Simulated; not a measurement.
# BaSr, r2SCAN: a self-consistent calculation at fixed positions

Program: an electronic-structure code (development build), plane waves with its own PAW datasets. The cell is a known structure type with other elements put in, then strained and with its atoms displaced. It was generated, and needn't be a real material.

## Input

Lengths are in Å, energies in eV and positions fractional. Keys for the starting density, mixing and convergence are left out.

```yaml
crystal:
  lattice:
    - [-0.005725, 3.336335, 3.343949]
    - [3.337509, -0.003327, 3.341551]
    - [3.346868, 3.343296, -0.012687]
  atoms:
    - { symbol: Ba, position: [0.995268, 0.989063, 0.996718] }
    - { symbol: Sr, position: [0.480236, 0.511669, 0.501401] }
kpoints:
  mp_grid: { grid: [5, 5, 5], shift: [0.5, 0.5, 0.5] }
magnetization:
  spin_polarized: false
scf:
  occupations: { method: fermi_dirac }
  lower_state_search: "off"
hamiltonian:
  pseudopotentials: { kind: paw }
  xc: r2scan
basis:
  ecutwfc: 500
```

## Result

- Free energy: -9518.1531 eV per cell, -4759.0765 eV per atom (its zero depends on the PAW datasets)
- Energy extrapolated to zero smearing: -9518.1327 eV per cell
- Valence electrons: 20
- k-points at the start of the run: 63
- Spin: not polarised

Electrons near each atom are the smooth valence density's integral over a sphere (radii in Å: Ba 1.40, Sr 1.40). The spheres may overlap, only waves up to 11 Å⁻¹ are summed, and the values aren't ionic charges.

| Atom | Electrons |
|---|---|
| Ba 1 | 7.48 |
| Sr 2 | 8.15 |

Long-wave Fourier components of the smooth valence density, as its integral over the cell times exp(-iG·r), in electrons:

| h k l | d, Å | Re | Im |
|---|---|---|---|
| 0 0 1 | 3.874 | -0.95 | 0.15 |
| 1 0 0 | 3.863 | -0.90 | -0.58 |
| 0 1 0 | 3.860 | -0.94 | 0.77 |
| 1 1 1 | 3.854 | -0.97 | 0.34 |
| 1 1 0 | 3.349 | 8.94 | 0.64 |
| 0 1 1 | 3.345 | 8.91 | -0.05 |
| 1 0 1 | 3.341 | 8.90 | 0.77 |
| 1 0 -1 | 2.372 | 5.32 | 0.46 |
| 0 1 -1 | 2.369 | 5.33 | -0.12 |
| 1 1 2 | 2.365 | 5.29 | 0.39 |
| 1 -1 0 | 2.363 | 5.24 | 0.58 |
| 2 1 1 | 2.362 | 5.23 | 0.84 |
| 1 2 1 | 2.361 | 5.26 | 0.26 |
| 1 1 -1 | 2.023 | -1.38 | -0.07 |

This state isn't known to be the ground state.
